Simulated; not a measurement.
# Cd6P2Tl6, PBE: a self-consistent calculation at fixed positions

Program: an electronic-structure code (development build), plane waves with its own PAW datasets. The cell is a known structure type with other elements put in, then strained and with its atoms displaced. It was generated, and needn't be a real material.

## Input

Lengths are in Å, energies in eV and positions fractional. Keys for the starting density, mixing and convergence are left out.

```yaml
crystal:
  lattice:
    - [3.873409, 6.659039, -0.028706]
    - [-3.873585, 6.659141, -0.161579]
    - [0.124168, -0.102665, 7.324278]
  atoms:
    - { symbol: Cd, position: [0.998922, 0.011454, 0.492686] }
    - { symbol: Cd, position: [0.503185, 0.499423, 0.99945] }
    - { symbol: Cd, position: [0.017969, 0.489757, 0.977919] }
    - { symbol: Cd, position: [0.491309, 0.995179, 0.003246] }
    - { symbol: Cd, position: [0.337423, 0.320434, 0.484735] }
    - { symbol: Cd, position: [0.651583, 0.685029, 0.528563] }
    - { symbol: P, position: [0.334353, 0.337037, 0.840455] }
    - { symbol: P, position: [0.659322, 0.657678, 0.16036] }
    - { symbol: Tl, position: [0.164343, 0.17263, 0.326651] }
    - { symbol: Tl, position: [0.670424, 0.152537, 0.324947] }
    - { symbol: Tl, position: [0.166241, 0.645387, 0.320696] }
    - { symbol: Tl, position: [0.828881, 0.828312, 0.682207] }
    - { symbol: Tl, position: [0.32876, 0.832527, 0.654534] }
    - { symbol: Tl, position: [0.844563, 0.325385, 0.666347] }
kpoints:
  mp_grid: { grid: [3, 3, 3], shift: [0.0, 0.5, 0.0] }
magnetization:
  spin_polarized: false
scf:
  occupations: { method: fermi_dirac }
  lower_state_search: "off"
hamiltonian:
  pseudopotentials: { kind: paw }
  xc: pbe
basis:
  ecutwfc: 420
```

## Result

- Free energy: -119692.8648 eV per cell, -8549.4903 eV per atom (its zero depends on the PAW datasets)
- Energy extrapolated to zero smearing: -119692.7463 eV per cell
- Valence electrons: 208
- k-points at the start of the run: 14
- Spin: not polarised

Electrons near each atom are the smooth valence density's integral over a sphere (radii in Å: Cd 1.40, P 1.39, Tl 1.40). The spheres may overlap, only waves up to 11 Å⁻¹ are summed, and the values aren't ionic charges.

| Atom | Electrons |
|---|---|
| Cd 1 | 19.42 |
| Cd 2 | 18.83 |
| Cd 3 | 18.80 |
| Cd 4 | 18.70 |
| Cd 5 | 19.16 |
| Cd 6 | 19.21 |
| P 7 | 4.54 |
| P 8 | 4.40 |
| Tl 9 | 11.51 |
| Tl 10 | 11.44 |
| Tl 11 | 11.39 |
| Tl 12 | 11.44 |
| Tl 13 | 11.54 |
| Tl 14 | 11.46 |

Long-wave Fourier components of the smooth valence density, as its integral over the cell times exp(-iG·r), in electrons:

| h k l | d, Å | Re | Im |
|---|---|---|---|
| 0 0 1 | 7.319 | -27.7 | 1.99 |
| 1 0 0 | 6.696 | -12.2 | -3.53 |
| 0 1 0 | 6.692 | -8.85 | -2.38 |
| 1 1 0 | 6.657 | -14.4 | -1.74 |
| 0 1 -1 | 5.050 | -11.8 | 4.09 |
| 1 1 -1 | 4.995 | -36.2 | 4.78 |
| 1 0 1 | 4.978 | -36.3 | 0.54 |
| 1 0 -1 | 4.903 | -7.85 | -2.42 |
| 1 1 1 | 4.857 | -7.41 | -0.84 |
| 0 1 1 | 4.835 | -40.8 | -2.42 |
| 1 -1 0 | 3.872 | 19.2 | 8.17 |
| 2 1 0 | 3.852 | 19.2 | 5.04 |
| 1 2 0 | 3.849 | 19.1 | -4.31 |
| 0 0 2 | 3.659 | 59.0 | 1.36 |

This state isn't known to be the ground state.
